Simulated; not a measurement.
# Zn2Cr4Te8, a composed functional: a self-consistent calculation at fixed positions

Program: an electronic-structure code (development build), plane waves with its own PAW datasets. The cell is a known structure type with other elements put in, at an estimated volume. It was generated, and needn't be a real material.

## Input

Lengths are in Å, energies in eV and positions fractional. Keys for the starting density, mixing and convergence are left out.

```yaml
crystal:
  lattice:
    - [0.0, 5.540696, 5.540696]
    - [5.540696, 0.0, 5.540696]
    - [5.540696, 5.540696, 0.0]
  atoms:
    - { symbol: Zn, position: [0.0, 0.0, 0.0] }
    - { symbol: Zn, position: [0.25, 0.25, 0.25] }
    - { symbol: Cr, position: [0.625, 0.625, 0.625] }
    - { symbol: Cr, position: [0.125, 0.625, 0.625] }
    - { symbol: Cr, position: [0.625, 0.625, 0.125] }
    - { symbol: Cr, position: [0.625, 0.125, 0.625] }
    - { symbol: Te, position: [0.3849, 0.3849, 0.3849] }
    - { symbol: Te, position: [0.4047, 0.8651, 0.8651] }
    - { symbol: Te, position: [0.3849, 0.3849, 0.8453] }
    - { symbol: Te, position: [0.8651, 0.4047, 0.8651] }
    - { symbol: Te, position: [0.8453, 0.3849, 0.3849] }
    - { symbol: Te, position: [0.8651, 0.8651, 0.8651] }
    - { symbol: Te, position: [0.3849, 0.8453, 0.3849] }
    - { symbol: Te, position: [0.8651, 0.8651, 0.4047] }
kpoints:
  mp_grid: { grid: [3, 3, 3], shift: [0.0, 0.0, 0.0] }
magnetization:
  spin_polarized: false
scf:
  occupations: { method: fermi_dirac, width: 0.0311 }
  lower_state_search: "off"
hamiltonian:
  pseudopotentials: { kind: paw }
  xc: { exchange: { rpbe: 0.25, b88: 0.75 }, correlation: lda }
basis:
  ecutwfc: 420
```

## Result

- Free energy: -76814.7976 eV per cell, -5486.7713 eV per atom (its zero depends on the PAW datasets)
- Energy extrapolated to zero smearing: -76814.7245 eV per cell
- Valence electrons: 208
- k-points at the start of the run: 4
- Spin: not polarised

Electrons near each atom are the smooth valence density's integral over a sphere (radii in Å: Zn 1.40, Cr 1.40, Te 1.40). The spheres may overlap, only waves up to 11 Å⁻¹ are summed, and the values aren't ionic charges.

| Atom | Electrons |
|---|---|
| Zn 1 | 11.42 |
| Zn 2 | 11.42 |
| Cr 3 | 13.39 |
| Cr 4 | 13.39 |
| Cr 5 | 13.39 |
| Cr 6 | 13.39 |
| Te 7 | 14.29 |
| Te 8 | 14.29 |
| Te 9 | 14.29 |
| Te 10 | 14.29 |
| Te 11 | 14.29 |
| Te 12 | 14.29 |
| Te 13 | 14.29 |
| Te 14 | 14.29 |

Long-wave Fourier components of the smooth valence density, as its integral over the cell times exp(-iG·r), in electrons:

| h k l | d, Å | Re | Im |
|---|---|---|---|
| 0 0 1 | 6.398 | -14.4 | 14.4 |
| 0 1 0 | 6.398 | -14.4 | 14.4 |
| 1 0 0 | 6.398 | -14.4 | 14.4 |
| 1 1 1 | 6.398 | -14.4 | -14.4 |
| 0 1 -1 | 3.918 | 20.4 | 0.00 |
| 1 0 -1 | 3.918 | 20.4 | 0.00 |
| 1 1 2 | 3.918 | 20.4 | 0.00 |
| 1 2 1 | 3.918 | 20.4 | 0.00 |
| 1 -1 0 | 3.918 | 20.4 | 0.00 |
| 2 1 1 | 3.918 | 20.4 | 0.00 |
| 0 1 2 | 3.341 | 21.4 | 21.4 |
| 0 2 1 | 3.341 | 21.4 | 21.4 |
| 1 0 2 | 3.341 | 21.4 | 21.4 |
| 1 1 -1 | 3.341 | 21.4 | -21.4 |

This state isn't known to be the ground state.
